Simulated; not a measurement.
# BiTlCs2Cl6, PBE: a self-consistent calculation at fixed positions

Program: an electronic-structure code (development build), plane waves with its own PAW datasets. The cell is a known structure type with other elements put in, then strained and with its atoms displaced. It was generated, and needn't be a real material.

## Input

Lengths are in Å, energies in eV and positions fractional. Keys for the starting density, mixing and convergence are left out.

```yaml
crystal:
  lattice:
    - [0.014832, 5.506512, 5.786224]
    - [5.442595, 0.11877, 5.682287]
    - [5.291427, 5.251407, 0.269937]
  atoms:
    - { symbol: Bi, position: [0.005532, 0.017641, 0.960198], spin: 0.1 }
    - { symbol: Tl, position: [0.501592, 0.46263, 0.573738], spin: 0.1 }
    - { symbol: Cs, position: [0.723995, 0.743027, 0.759192], spin: 0.1 }
    - { symbol: Cs, position: [0.215175, 0.262011, 0.302967], spin: 0.1 }
    - { symbol: Cl, position: [0.764321, 0.746778, 0.244736], spin: 0.1 }
    - { symbol: Cl, position: [0.214452, 0.258198, 0.765579], spin: 0.1 }
    - { symbol: Cl, position: [0.287047, 0.733678, 0.690231], spin: 0.1 }
    - { symbol: Cl, position: [0.783788, 0.238605, 0.231277], spin: 0.1 }
    - { symbol: Cl, position: [0.7596, 0.233512, 0.761011], spin: 0.1 }
    - { symbol: Cl, position: [0.268033, 0.738561, 0.194024], spin: 0.1 }
kpoints:
  mp_grid: { grid: [3, 3, 3], shift: [0.5, 0.5, 0.0] }
magnetization:
  spin_polarized: true
scf:
  occupations: { method: fermi_dirac, width: 0.0234 }
hamiltonian:
  pseudopotentials: { kind: paw }
  xc: pbe
basis:
  ecutwfc: 420
total_charge: -1.0
```

## Result

- Free energy: -41662.7555 eV per cell, -4166.2755 eV per atom (its zero depends on the PAW datasets)
- Energy extrapolated to zero smearing: -41662.7529 eV per cell
- Valence electrons: 89
- k-points at the start of the run: 14
- Spin: collinear, with every site's spin moment under 0.01 μB

Electrons near each atom are the smooth valence density's integral over a sphere (radii in Å: Bi 1.40, Tl 1.40, Cs 1.40, Cl 1.28). The spheres may overlap, only waves up to 11 Å⁻¹ are summed, and the values aren't ionic charges.

| Atom | Electrons |
|---|---|
| Bi 1 | 12.94 |
| Tl 2 | 11.65 |
| Cs 3 | 6.70 |
| Cs 4 | 6.70 |
| Cl 5 | 6.22 |
| Cl 6 | 6.29 |
| Cl 7 | 6.45 |
| Cl 8 | 6.24 |
| Cl 9 | 6.44 |
| Cl 10 | 6.25 |

Long-wave Fourier components of the smooth valence density, as its integral over the cell times exp(-iG·r), in electrons:

| h k l | d, Å | Re | Im |
|---|---|---|---|
| 1 1 1 | 6.405 | 5.18 | 3.87 |
| 1 0 0 | 6.391 | 3.39 | -0.07 |
| 0 1 0 | 6.232 | 0.55 | -3.84 |
| 0 0 1 | 6.002 | 2.26 | 7.93 |
| 1 1 0 | 5.587 | 21.6 | -3.75 |
| 0 1 1 | 5.356 | 21.9 | 0.26 |
| 1 0 1 | 5.309 | 20.4 | -2.08 |
| 2 1 1 | 3.989 | 18.3 | -2.27 |
| 1 2 1 | 3.929 | 18.0 | 0.03 |
| 1 -1 0 | 3.823 | 17.7 | 5.60 |
| 1 0 -1 | 3.807 | 16.5 | 5.44 |
| 0 1 -1 | 3.722 | 14.7 | 2.46 |
| 1 1 2 | 3.721 | 16.1 | -9.33 |
| 2 2 1 | 3.429 | -1.96 | -0.52 |

This state isn't known to be the ground state.
